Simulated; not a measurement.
# Pb2Ni3S2, PBE: a self-consistent calculation at fixed positions

Program: an electronic-structure code (development build), plane waves with its own PAW datasets. The cell matches entry 9000048 of the Crystallography Open Database, at 1.025 times its volume per atom.

## Input

Lengths are in Å, energies in eV and positions fractional. Keys for the starting density, mixing and convergence are left out.

```yaml
crystal:
  lattice:
    - [2.811202, -1.623046, -4.590669]
    - [0.0, 3.246102, -4.590669]
    - [2.811202, 1.623046, 4.590669]
  atoms:
    - { symbol: Pb, position: [0.0, 0.0, 0.0] }
    - { symbol: Pb, position: [0.5, 0.5, 0.5] }
    - { symbol: Ni, position: [0.5, 0.0, 0.5] }
    - { symbol: Ni, position: [0.0, 0.5, 0.5] }
    - { symbol: Ni, position: [0.0, 0.0, 0.5] }
    - { symbol: S, position: [0.285, 0.285, 0.855] }
    - { symbol: S, position: [0.715, 0.715, 0.145] }
kpoints:
  mp_grid: { grid: [4, 4, 4], shift: [0.0, 0.0, 0.0] }
magnetization:
  spin_polarized: false
scf:
  occupations: { method: fermi_dirac, width: 0.028 }
  lower_state_search: "off"
hamiltonian:
  pseudopotentials: { kind: paw }
  xc: pbe
total_charge: -2
basis:
  ecutwfc: 420
```

## Result

- Free energy: -43112.5225 eV per cell, -6158.9318 eV per atom (its zero depends on the PAW datasets)
- Energy extrapolated to zero smearing: -43112.5129 eV per cell
- Valence electrons: 96
- k-points at the start of the run: 13
- Spin: not polarised

Electrons near each atom are the smooth valence density's integral over a sphere (radii in Å: Pb 1.40, Ni 1.38, S 1.32). The spheres may overlap, only waves up to 11 Å⁻¹ are summed, and the values aren't ionic charges.

| Atom | Electrons |
|---|---|
| Pb 1 | 12.19 |
| Pb 2 | 12.21 |
| Ni 3 | 17.85 |
| Ni 4 | 17.85 |
| Ni 5 | 17.85 |
| S 6 | 5.52 |
| S 7 | 5.52 |

Long-wave Fourier components of the smooth valence density, as its integral over the cell times exp(-iG·r), in electrons:

| h k l | d, Å | Re | Im |
|---|---|---|---|
| 0 0 1 | 4.591 | -42.4 | 0.00 |
| 1 0 0 | 4.591 | 14.0 | 0.00 |
| 1 1 -1 | 4.591 | 14.0 | 0.00 |
| 0 1 0 | 4.591 | 14.0 | 0.00 |
| 0 1 -1 | 3.976 | -3.03 | 0.00 |
| 1 0 -1 | 3.976 | -3.03 | 0.00 |
| 1 1 0 | 3.976 | -3.03 | 0.00 |
| 1 0 1 | 2.811 | 3.62 | 0.00 |
| 1 1 -2 | 2.811 | 3.62 | 0.00 |
| 0 1 1 | 2.811 | 3.62 | 0.00 |
| 2 1 -1 | 2.811 | 5.27 | 0.00 |
| 1 2 -1 | 2.811 | 5.27 | 0.00 |
| 1 -1 0 | 2.811 | 5.27 | 0.00 |
| 0 1 -2 | 2.397 | 8.93 | 0.00 |

This state isn't known to be the ground state.
